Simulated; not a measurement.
# Cu2F4, PBE: a self-consistent calculation at fixed positions

Program: an electronic-structure code (development build), plane waves with its own PAW datasets. The cell is a known structure type with other elements put in, at an estimated volume. It was generated, and needn't be a real material.

## Input

Lengths are in Å, energies in eV and positions fractional. Keys for the starting density, mixing and convergence are left out.

```yaml
crystal:
  lattice:
    - [4.70119294, 0.0, 0.0]
    - [0.0, 4.70119294, 0.0]
    - [0.0, 0.0, 3.09033706]
  atoms:
    - { symbol: Cu, position: [0.0, 0.0, 0.0], spin: 1.0 }
    - { symbol: Cu, position: [0.5, 0.5, 0.5], spin: -1.0 }
    - { symbol: F, position: [0.304, 0.304, 0.0] }
    - { symbol: F, position: [0.696, 0.696, 0.0] }
    - { symbol: F, position: [0.804, 0.196, 0.5] }
    - { symbol: F, position: [0.196, 0.804, 0.5] }
kpoints:
  mp_grid: { grid: [4, 4, 6], shift: [0.5, 0.5, 0.5] }
magnetization:
  spin_polarized: true
scf:
  occupations: { method: gaussian, width: 0.0587 }
  lower_state_search: "off"
hamiltonian:
  pseudopotentials: { kind: paw }
  xc: pbe
basis:
  ecutwfc: 420
```

## Result

- Free energy: -16481.6533 eV per cell, -2746.9422 eV per atom (its zero depends on the PAW datasets)
- Energy extrapolated to zero smearing: -16481.6513 eV per cell
- Valence electrons: 66
- k-points at the start of the run: 18
- Spin: collinear
- Total spin moment of the cell: about -2.0 μB

Electrons near each atom are the smooth valence density's integral over a sphere (radii in Å: Cu 1.40, F 0.96). The spheres may overlap, only waves up to 11 Å⁻¹ are summed, and the values aren't ionic charges. The spin moments are the program's own, from other spheres that don't overlap.

| Atom | Electrons | Spin moment, μB |
|---|---|---|
| Cu 1 | 18.75 | -0.74 |
| Cu 2 | 18.75 | -0.74 |
| F 3 | 6.71 | -0.13 |
| F 4 | 6.71 | -0.13 |
| F 5 | 6.71 | -0.13 |
| F 6 | 6.71 | -0.13 |

Long-wave Fourier components of the smooth valence density, as its integral over the cell times exp(-iG·r), in electrons:

| h k l | d, Å | Re | Im |
|---|---|---|---|
| 1 1 0 | 3.324 | 32.4 | 0.00 |
| 1 -1 0 | 3.324 | 32.4 | 0.00 |
| 0 1 1 | 2.582 | 20.2 | 0.00 |
| 0 1 -1 | 2.582 | 20.2 | 0.00 |
| 1 0 1 | 2.582 | 20.2 | 0.00 |
| 1 0 -1 | 2.582 | 20.2 | 0.00 |
| 0 2 0 | 2.351 | 11.1 | 0.00 |
| 2 0 0 | 2.351 | 11.1 | 0.00 |
| 1 1 1 | 2.263 | -16.0 | 0.00 |
| 1 1 -1 | 2.263 | -16.0 | 0.00 |
| 1 -1 1 | 2.263 | 16.0 | 0.00 |
| 1 -1 -1 | 2.263 | 16.0 | 0.00 |
| 1 2 0 | 2.102 | 9.93 | 0.00 |
| 1 -2 0 | 2.102 | -9.93 | 0.00 |

This state isn't known to be the ground state.
